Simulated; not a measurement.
# Ba2Ir2In7, PBE: a self-consistent calculation at fixed positions

Program: an electronic-structure code (development build), plane waves with its own PAW datasets. The cell is a crystal's, with a point defect. It was generated, and needn't be a real material.

## Input

Lengths are in Å, energies in eV and positions fractional. Keys for the starting density, mixing and convergence are left out.

```yaml
crystal:
  lattice:
    - [8.579269, -0.025159, 0.052078]
    - [-0.012797, 4.342535, 0.000404]
    - [0.047645, 0.000726, 7.79698]
  atoms:
    - { symbol: Ba, position: [0.236136, 0.072251, 0.631503] }
    - { symbol: Ba, position: [0.774205, 0.940199, 0.384291] }
    - { symbol: Ir, position: [0.227325, 0.976216, 0.220128] }
    - { symbol: Ir, position: [0.734261, 0.055585, 0.816589] }
    - { symbol: In, position: [0.079883, 0.494215, 0.320356] }
    - { symbol: In, position: [0.408312, 0.523202, 0.328069] }
    - { symbol: In, position: [0.574456, 0.440125, 0.666986] }
    - { symbol: In, position: [0.287859, 0.461664, 0.92378] }
    - { symbol: In, position: [0.771906, 0.45491, 0.105402] }
    - { symbol: In, position: [0.017191, 0.993265, 0.993212] }
    - { symbol: In, position: [0.48689, 0.015515, 0.984877] }
kpoints:
  mp_grid: { grid: [2, 4, 3], shift: [0.0, 0.5, 0.5] }
magnetization:
  spin_polarized: false
scf:
  occupations: { method: fermi_dirac }
  lower_state_search: "off"
hamiltonian:
  pseudopotentials: { kind: paw }
  xc: pbe
basis:
  ecutwfc: 420
```

## Result

- Free energy: -74953.8263 eV per cell, -6813.9842 eV per atom (its zero depends on the PAW datasets)
- Energy extrapolated to zero smearing: -74953.7277 eV per cell
- Valence electrons: 145
- k-points at the start of the run: 12
- Spin: not polarised

Electrons near each atom are the smooth valence density's integral over a sphere (radii in Å: Ba 1.40, Ir 1.40, In 1.40). The spheres may overlap, only waves up to 11 Å⁻¹ are summed, and the values aren't ionic charges.

| Atom | Electrons |
|---|---|
| Ba 1 | 7.49 |
| Ba 2 | 7.46 |
| Ir 3 | 16.07 |
| Ir 4 | 15.92 |
| In 5 | 11.69 |
| In 6 | 11.53 |
| In 7 | 11.59 |
| In 8 | 11.62 |
| In 9 | 11.50 |
| In 10 | 11.57 |
| In 11 | 11.66 |

Long-wave Fourier components of the smooth valence density, as its integral over the cell times exp(-iG·r), in electrons:

| h k l | d, Å | Re | Im |
|---|---|---|---|
| 1 0 0 | 8.579 | -8.70 | -8.91 |
| 0 0 1 | 7.796 | 24.3 | -11.5 |
| 1 0 1 | 5.805 | -17.7 | -13.0 |
| 1 0 -1 | 5.735 | 22.8 | 17.8 |
| 0 1 0 | 4.343 | 7.76 | -11.1 |
| 2 0 0 | 4.289 | -20.2 | -6.05 |
| 0 0 2 | 3.898 | -9.66 | 12.7 |
| 1 -1 0 | 3.884 | 5.21 | -0.62 |
| 1 1 0 | 3.865 | 14.1 | 6.94 |
| 0 1 1 | 3.794 | 27.7 | 5.60 |
| 0 1 -1 | 3.793 | 4.50 | -14.5 |
| 2 0 1 | 3.778 | 3.53 | 5.94 |
| 2 0 -1 | 3.739 | -9.64 | 5.89 |
| 1 0 2 | 3.565 | 5.93 | 4.41 |

This state isn't known to be the ground state.
